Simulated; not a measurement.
# PdLi2O2, r2SCAN: a self-consistent calculation at fixed positions

Program: an electronic-structure code (development build), plane waves with its own PAW datasets. The cell is strained, with displaced atoms. It was generated, and needn't be a real material.

## Input

Lengths are in Å, energies in eV and positions fractional. Keys for the starting density, mixing and convergence are left out.

```yaml
crystal:
  lattice:
    - [0.093371, 3.058269, -0.048477]
    - [3.572775, 0.117381, -0.03188]
    - [1.87294, 1.664036, -4.745454]
  atoms:
    - { symbol: Pd, position: [0.945363, 0.975775, 0.018393] }
    - { symbol: Li, position: [0.287683, 0.25963, 0.464385] }
    - { symbol: Li, position: [0.736148, 0.737343, 0.50014] }
    - { symbol: O, position: [0.67032, 0.154929, 0.71409] }
    - { symbol: O, position: [0.321689, 0.884209, 0.31761] }
kpoints:
  mp_grid: { grid: [6, 5, 4], shift: [0.5, 0.5, 0.0] }
magnetization:
  spin_polarized: false
scf:
  occupations: { method: fermi_dirac, width: 0.0136 }
  lower_state_search: "off"
hamiltonian:
  pseudopotentials: { kind: paw }
  xc: r2scan
basis:
  ecutwfc: 500
```

## Result

- Free energy: -8534.4011 eV per cell, -1706.8802 eV per atom (its zero depends on the PAW datasets)
- Energy extrapolated to zero smearing: -8534.4011 eV per cell
- Valence electrons: 36
- k-points at the start of the run: 60
- Spin: not polarised

Electrons near each atom are the smooth valence density's integral over a sphere (radii in Å: Pd 1.40, Li 1.40, O 0.95). The spheres may overlap, only waves up to 11 Å⁻¹ are summed, and the values aren't ionic charges.

| Atom | Electrons |
|---|---|
| Pd 1 | 17.47 |
| Li 2 | 4.23 |
| Li 3 | 4.67 |
| O 4 | 5.70 |
| O 5 | 5.78 |

Long-wave Fourier components of the smooth valence density, as the integral over the cell of the density times exp(-iG·r), in electrons:

| h k l | d, Å | Re | Im |
|---|---|---|---|
| 0 0 1 | 4.703 | 6.64 | -1.87 |
| 0 1 1 | 3.353 | 16.9 | -0.68 |
| 0 1 0 | 3.318 | 18.1 | 1.13 |
| 1 0 1 | 2.930 | 5.13 | 3.05 |
| 1 0 0 | 2.877 | 6.04 | 3.73 |
| 1 1 1 | 2.395 | 4.66 | 5.14 |
| 0 1 2 | 2.374 | 2.76 | 1.71 |
| 0 0 2 | 2.352 | 6.51 | -0.27 |
| 0 1 -1 | 2.337 | 2.51 | 2.53 |
| 1 -1 0 | 2.250 | 5.07 | 0.37 |
| 1 0 2 | 2.222 | 15.1 | -0.13 |
| 1 1 2 | 2.165 | 6.73 | 1.12 |
| 1 0 -1 | 2.154 | 15.0 | 4.42 |
| 1 1 0 | 2.104 | 6.41 | 3.75 |

This state isn't known to be the ground state.
